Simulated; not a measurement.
# S4K2Cr2, r2SCAN +U: a self-consistent calculation at fixed positions

Program: an electronic-structure code (development build), plane waves with its own PAW datasets. The cell is a slab in vacuum. It was generated, and needn't be a real material.

## Input

Lengths are in Å, energies in eV and positions fractional. Keys for the starting density, mixing and convergence are left out.

```yaml
crystal:
  lattice:
    - [3.621828, 0.0, 0.0]
    - [-1.791253, -3.09486, 0.0]
    - [0.0, 0.0, 25.22915]
  atoms:
    - { symbol: S, position: [0.907495, 0.117538, 0.140343] }
    - { symbol: S, position: [0.278962, 0.788142, 0.417263] }
    - { symbol: S, position: [0.578233, 0.457007, 0.235566] }
    - { symbol: S, position: [0.955683, 0.123254, 0.515983] }
    - { symbol: K, position: [0.561922, 0.46243, 0.046647] }
    - { symbol: K, position: [0.914284, 0.107914, 0.326049] }
    - { symbol: Cr, position: [0.26108, 0.791941, 0.183178], spin: 3.0 }
    - { symbol: Cr, position: [0.638939, 0.451003, 0.467432], spin: 3.0 }
kpoints:
  mp_grid: { grid: [6, 6, 1], shift: [0.0, 0.5, 0.0] }
magnetization:
  spin_polarized: true
scf:
  occupations: { method: fermi_dirac }
hamiltonian:
  pseudopotentials: { kind: paw }
  xc: r2scan
  hubbard:
    projectors: all-electron-ortho-atomic
    sites: [{ species: Cr, l: d, u_eff: 3.27 }]
basis:
  ecutwfc: 500
```

## Result

- Free energy: -13477.7253 eV per cell, -1684.7157 eV per atom (its zero depends on the PAW datasets)
- Energy extrapolated to zero smearing: -13477.6927 eV per cell
- Valence electrons: 70
- k-points at the start of the run: 18
- Spin: collinear
- Total spin moment of the cell: about 5.5 μB

Electrons near each atom are the smooth valence density's integral over a sphere (radii in Å: S 1.32, K 1.40, Cr 1.40). The spheres may overlap, only waves up to 11 Å⁻¹ are summed, and the values aren't ionic charges. The spin moments are the program's own, from other spheres that don't overlap.

| Atom | Electrons | Spin moment, μB |
|---|---|---|
| S 1 | 5.58 | -0.12 |
| S 2 | 5.46 | -0.22 |
| S 3 | 5.45 | -0.17 |
| S 4 | 5.32 | -0.39 |
| K 5 | 7.86 | -0.01 |
| K 6 | 7.89 | -0.01 |
| Cr 7 | 13.42 | 2.90 |
| Cr 8 | 13.34 | 3.00 |

Long-wave Fourier components of the smooth valence density, as its integral over the cell times exp(-iG·r), in electrons:

| h k l | d, Å | Re | Im |
|---|---|---|---|
| 0 0 1 | 25.229 | -10.3 | -38.8 |
| 0 0 2 | 12.615 | 7.32 | -5.36 |
| 0 0 3 | 8.410 | -21.6 | -9.82 |
| 0 0 4 | 6.307 | 9.64 | 13.6 |
| 0 0 5 | 5.046 | 0.57 | -5.86 |
| 0 0 6 | 4.205 | 15.5 | -1.37 |
| 0 0 7 | 3.604 | -5.58 | -23.9 |
| 0 0 8 | 3.154 | -12.9 | 2.54 |
| 1 0 0 | 3.135 | -5.05 | 3.38 |
| 1 -1 0 | 3.117 | 1.62 | -5.71 |
| 1 0 1 | 3.111 | -5.01 | -7.14 |
| 1 0 -1 | 3.111 | 1.34 | -8.01 |
| 0 1 0 | 3.095 | -5.52 | -0.05 |
| 1 -1 1 | 3.094 | -2.56 | 6.00 |

This state isn't known to be the ground state.
